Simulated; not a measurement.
# Sm4Tl2, PBE: a self-consistent calculation at fixed positions

Program: an electronic-structure code (development build), plane waves with its own PAW datasets. The cell is strained, with displaced atoms. It was generated, and needn't be a real material.

## Input

Lengths are in Å, energies in eV and positions fractional. Keys for the starting density, mixing and convergence are left out.

```yaml
crystal:
  lattice:
    - [5.349057, -0.007539, 0.002452]
    - [-2.681057, 4.643695, -0.00876]
    - [0.003055, -0.010838, 6.674883]
  atoms:
    - { symbol: Sm, position: [0.349731, 0.679467, 0.74549], spin: 5.0 }
    - { symbol: Sm, position: [0.656486, 0.320426, 0.247768], spin: 5.0 }
    - { symbol: Tl, position: [0.336993, 0.659941, 0.263585], spin: 0.0 }
    - { symbol: Tl, position: [0.672693, 0.338995, 0.752949], spin: 0.0 }
    - { symbol: Sm, position: [0.985836, 0.986109, 0.001496], spin: 5.0 }
    - { symbol: Sm, position: [0.991868, 0.002816, 0.496822], spin: 5.0 }
kpoints:
  mp_grid: { grid: [4, 4, 3], shift: [0.5, 0.0, 0.5] }
magnetization:
  spin_polarized: true
scf:
  occupations: { method: fermi_dirac, width: 0.0204 }
hamiltonian:
  pseudopotentials: { kind: paw }
  xc: pbe
basis:
  ecutwfc: 420
```

## Result

- Free energy: -55867.5740 eV per cell, -9311.2623 eV per atom (its zero depends on the PAW datasets)
- Energy extrapolated to zero smearing: -55867.5518 eV per cell
- Valence electrons: 90
- k-points at the start of the run: 24
- Spin: collinear
- Total spin moment of the cell: about 23.7 μB

Electrons near each atom are the smooth valence density's integral over a sphere (radii in Å: Sm 1.40, Tl 1.40). The spheres may overlap, only waves up to 11 Å⁻¹ are summed, and the values aren't ionic charges. The spin moments are the program's own, from other spheres that don't overlap.

| Atom | Electrons | Spin moment, μB |
|---|---|---|
| Sm 1 | 13.84 | 5.61 |
| Sm 2 | 13.84 | 5.62 |
| Tl 3 | 11.50 | -0.04 |
| Tl 4 | 11.49 | -0.05 |
| Sm 5 | 13.83 | 5.80 |
| Sm 6 | 13.83 | 5.79 |

Long-wave Fourier components of the smooth valence density, as its integral over the cell times exp(-iG·r), in electrons:

| h k l | d, Å | Re | Im |
|---|---|---|---|
| 0 0 1 | 6.675 | -0.96 | -0.37 |
| 1 -1 0 | 4.640 | 2.69 | 1.40 |
| 0 1 0 | 4.640 | 3.12 | 0.80 |
| 1 0 0 | 4.629 | 0.49 | 2.25 |
| 0 1 -1 | 3.816 | 4.88 | 0.23 |
| 1 -1 1 | 3.814 | -2.81 | -2.38 |
| 1 -1 -1 | 3.806 | 3.49 | -1.43 |
| 1 0 -1 | 3.805 | -2.02 | 1.75 |
| 0 1 1 | 3.804 | -4.20 | -0.33 |
| 1 0 1 | 3.802 | 2.77 | 1.33 |
| 0 0 2 | 3.337 | -15.3 | 0.99 |
| 0 1 -2 | 2.713 | 29.3 | 0.88 |
| 1 -1 2 | 2.712 | 28.6 | 0.21 |
| 1 0 -2 | 2.708 | 30.0 | 0.74 |

This state isn't known to be the ground state. An open f shell has many self-consistent states, and a run often ends in a higher one.
